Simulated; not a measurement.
# As2Ca2Os2, r2SCAN: a self-consistent calculation at fixed positions

Program: an electronic-structure code (development build), plane waves with its own PAW datasets. The cell is disordered. It was generated, and needn't be a real material.

## Input

Lengths are in Å, energies in eV and positions fractional. Keys for the starting density, mixing and convergence are left out.

```yaml
crystal:
  lattice:
    - [4.706363, -0.170248, 0.378693]
    - [0.325592, 4.892562, -0.176456]
    - [-0.978116, 1.101224, 5.553463]
  atoms:
    - { symbol: As, position: [0.97011, 0.761418, 0.159525] }
    - { symbol: As, position: [0.638262, 0.417686, 0.299321] }
    - { symbol: Ca, position: [0.177088, 0.286021, 0.552547] }
    - { symbol: Ca, position: [0.389911, 0.723691, 0.873991] }
    - { symbol: Os, position: [0.838248, 0.795048, 0.573267] }
    - { symbol: Os, position: [0.748522, 0.211236, 0.900326] }
kpoints:
  mp_grid: { grid: [4, 4, 3], shift: [0.0, 0.5, 0.0] }
magnetization:
  spin_polarized: false
scf:
  occupations: { method: fermi_dirac, width: 0.0136 }
  lower_state_search: "off"
hamiltonian:
  pseudopotentials: { kind: paw }
  xc: r2scan
basis:
  ecutwfc: 500
```

## Result

- Free energy: -36164.5010 eV per cell, -6027.4168 eV per atom (its zero depends on the PAW datasets)
- Energy extrapolated to zero smearing: -36164.5005 eV per cell
- Valence electrons: 82
- k-points at the start of the run: 24
- Spin: not polarised

Electrons near each atom are the smooth valence density's integral over a sphere (radii in Å: As 1.40, Ca 1.40, Os 1.40). The spheres may overlap, only waves up to 11 Å⁻¹ are summed, and the values aren't ionic charges.

| Atom | Electrons |
|---|---|
| As 1 | 14.20 |
| As 2 | 14.17 |
| Ca 3 | 8.64 |
| Ca 4 | 8.70 |
| Os 5 | 14.70 |
| Os 6 | 14.60 |

Long-wave Fourier components of the smooth valence density, as its integral over the cell times exp(-iG·r), in electrons:

| h k l | d, Å | Re | Im |
|---|---|---|---|
| 0 0 1 | 5.654 | -0.05 | -1.16 |
| 0 1 0 | 4.850 | -6.38 | 6.34 |
| 1 0 0 | 4.697 | 8.23 | 23.6 |
| 0 1 1 | 3.986 | 6.93 | 11.0 |
| 1 0 -1 | 3.813 | -7.88 | 4.19 |
| 1 1 0 | 3.448 | 10.8 | 12.0 |
| 1 0 1 | 3.441 | 1.17 | -0.88 |
| 0 1 -1 | 3.438 | 0.29 | -9.46 |
| 1 -1 0 | 3.305 | 6.17 | -12.1 |
| 1 -1 -1 | 3.099 | 1.85 | 7.86 |
| 1 1 1 | 2.983 | 20.9 | -3.46 |
| 1 1 -1 | 2.906 | 12.8 | 5.25 |
| 0 0 2 | 2.827 | 0.13 | 0.23 |
| 1 -1 1 | 2.658 | -38.1 | -3.83 |

This state isn't known to be the ground state.
